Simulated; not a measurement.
# NaLi5Sn4, r2SCAN: a self-consistent calculation at fixed positions

Program: an electronic-structure code (development build), plane waves with its own PAW datasets. The cell is strained, with displaced atoms. It was generated, and needn't be a real material.

## Input

Lengths are in Å, energies in eV and positions fractional. Keys for the starting density, mixing and convergence are left out.

```yaml
crystal:
  lattice:
    - [4.803645, 0.026157, -0.104614]
    - [-2.379169, 4.030286, 0.017977]
    - [-2.629116, 1.245722, 10.659438]
  atoms:
    - { symbol: Na, position: [0.547652, 0.561388, 0.50751] }
    - { symbol: Li, position: [0.593622, 0.38513, 0.775543] }
    - { symbol: Li, position: [0.895009, 0.970555, 0.833373] }
    - { symbol: Sn, position: [0.74945, 0.217022, 0.305041] }
    - { symbol: Sn, position: [0.670611, 0.342684, 0.030321] }
    - { symbol: Li, position: [0.803354, 0.149953, 0.544123] }
    - { symbol: Sn, position: [0.170907, 0.776804, 0.661834] }
    - { symbol: Li, position: [0.003392, 0.860948, 0.184832] }
    - { symbol: Sn, position: [0.302932, 0.691309, 0.943009] }
    - { symbol: Li, position: [0.117239, 0.868747, 0.402868] }
kpoints:
  mp_grid: { grid: [5, 5, 2], shift: [0.5, 0.0, 0.5] }
magnetization:
  spin_polarized: false
scf:
  occupations: { method: fermi_dirac }
  lower_state_search: "off"
hamiltonian:
  pseudopotentials: { kind: paw }
  xc: r2scan
basis:
  ecutwfc: 500
```

## Result

- Free energy: -26670.2803 eV per cell, -2667.0280 eV per atom (its zero depends on the PAW datasets)
- Energy extrapolated to zero smearing: -26670.2292 eV per cell
- Valence electrons: 80
- k-points at the start of the run: 25
- Spin: not polarised

Electrons near each atom are the smooth valence density's integral over a sphere (radii in Å: Na 1.40, Li 1.40, Sn 1.40). The spheres may overlap, only waves up to 11 Å⁻¹ are summed, and the values aren't ionic charges.

| Atom | Electrons |
|---|---|
| Na 1 | 8.39 |
| Li 2 | 2.71 |
| Li 3 | 2.61 |
| Sn 4 | 12.30 |
| Sn 5 | 12.33 |
| Li 6 | 2.75 |
| Sn 7 | 12.34 |
| Li 8 | 2.59 |
| Sn 9 | 12.31 |
| Li 10 | 2.76 |

Long-wave Fourier components of the smooth valence density, as its integral over the cell times exp(-iG·r), in electrons:

| h k l | d, Å | Re | Im |
|---|---|---|---|
| 0 0 1 | 10.610 | 3.18 | 3.11 |
| 0 0 2 | 5.305 | 10.7 | 1.65 |
| 1 -1 -1 | 4.090 | -10.2 | -2.83 |
| 1 0 0 | 4.088 | -6.04 | 5.77 |
| 1 0 -1 | 4.059 | -22.4 | -1.71 |
| 0 1 0 | 4.019 | -7.69 | 4.34 |
| 1 -1 0 | 3.950 | -20.1 | -9.03 |
| 0 1 1 | 3.903 | -23.1 | -5.59 |
| 1 -1 -2 | 3.695 | 16.9 | 3.38 |
| 0 1 -1 | 3.629 | 13.3 | -0.60 |
| 1 0 1 | 3.610 | 13.5 | -0.56 |
| 1 0 -2 | 3.550 | -11.1 | 2.32 |
| 0 0 3 | 3.537 | 17.2 | 8.26 |
| 1 -1 1 | 3.407 | -7.21 | 0.47 |

This state isn't known to be the ground state.
